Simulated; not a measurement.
# LuO6RuBa2, r2SCAN: a self-consistent calculation at fixed positions

Program: an electronic-structure code (development build), plane waves with its own PAW datasets. The cell matches entry 1529602 of the Crystallography Open Database, at 1.028 times its volume per atom.

## Input

Lengths are in Å, energies in eV and positions fractional. Keys for the starting density, mixing and convergence are left out.

```yaml
crystal:
  lattice:
    - [0.0, 4.17356256, 4.17356256]
    - [4.17356256, 0.0, 4.17356256]
    - [4.17356256, 4.17356256, 0.0]
  atoms:
    - { symbol: Lu, position: [0.0, 0.0, 0.0] }
    - { symbol: O, position: [0.7369, 0.2631, 0.2631] }
    - { symbol: O, position: [0.2631, 0.7369, 0.2631] }
    - { symbol: O, position: [0.2631, 0.7369, 0.7369] }
    - { symbol: O, position: [0.7369, 0.2631, 0.7369] }
    - { symbol: O, position: [0.2631, 0.2631, 0.7369] }
    - { symbol: O, position: [0.7369, 0.7369, 0.2631] }
    - { symbol: Ru, position: [0.5, 0.5, 0.5] }
    - { symbol: Ba, position: [0.25, 0.25, 0.25] }
    - { symbol: Ba, position: [0.75, 0.75, 0.75] }
kpoints:
  mp_grid: { grid: [4, 4, 4], shift: [0.0, 0.0, 0.0] }
magnetization:
  spin_polarized: false
scf:
  occupations: { method: tetrahedron }
  lower_state_search: "off"
hamiltonian:
  pseudopotentials: { kind: paw }
  xc: r2scan
basis:
  ecutwfc: 500
```

## Result

- Free energy: -35985.8670 eV per cell, -3598.5867 eV per atom (its zero depends on the PAW datasets)
- Valence electrons: 97
- k-points at the start of the run: 8
- Spin: not polarised

Electrons near each atom are the smooth valence density's integral over a sphere (radii in Å: Lu 1.40, O 0.95, Ru 1.40, Ba 1.40). The spheres may overlap, only waves up to 11 Å⁻¹ are summed, and the values aren't ionic charges.

| Atom | Electrons |
|---|---|
| Lu 1 | 23.21 |
| O 2 | 5.70 |
| O 3 | 5.70 |
| O 4 | 5.70 |
| O 5 | 5.70 |
| O 6 | 5.70 |
| O 7 | 5.70 |
| Ru 8 | 15.69 |
| Ba 9 | 7.34 |
| Ba 10 | 7.34 |

Long-wave Fourier components of the smooth valence density, as its integral over the cell times exp(-iG·r), in electrons:

| h k l | d, Å | Re | Im |
|---|---|---|---|
| 0 0 1 | 4.819 | 5.68 | 0.00 |
| 0 1 0 | 4.819 | 5.68 | 0.00 |
| 1 0 0 | 4.819 | 5.68 | 0.00 |
| 1 1 1 | 4.819 | 5.68 | 0.00 |
| 0 1 1 | 4.174 | 31.6 | 0.00 |
| 1 0 1 | 4.174 | 31.6 | 0.00 |
| 1 1 0 | 4.174 | 31.6 | 0.00 |
| 0 1 -1 | 2.951 | 24.2 | 0.00 |
| 1 0 -1 | 2.951 | 24.2 | 0.00 |
| 1 1 2 | 2.951 | 24.2 | 0.00 |
| 1 2 1 | 2.951 | 24.2 | 0.00 |
| 1 -1 0 | 2.951 | 24.2 | 0.00 |
| 2 1 1 | 2.951 | 24.2 | 0.00 |
| 0 1 2 | 2.517 | 8.14 | 0.00 |

This state isn't known to be the ground state.
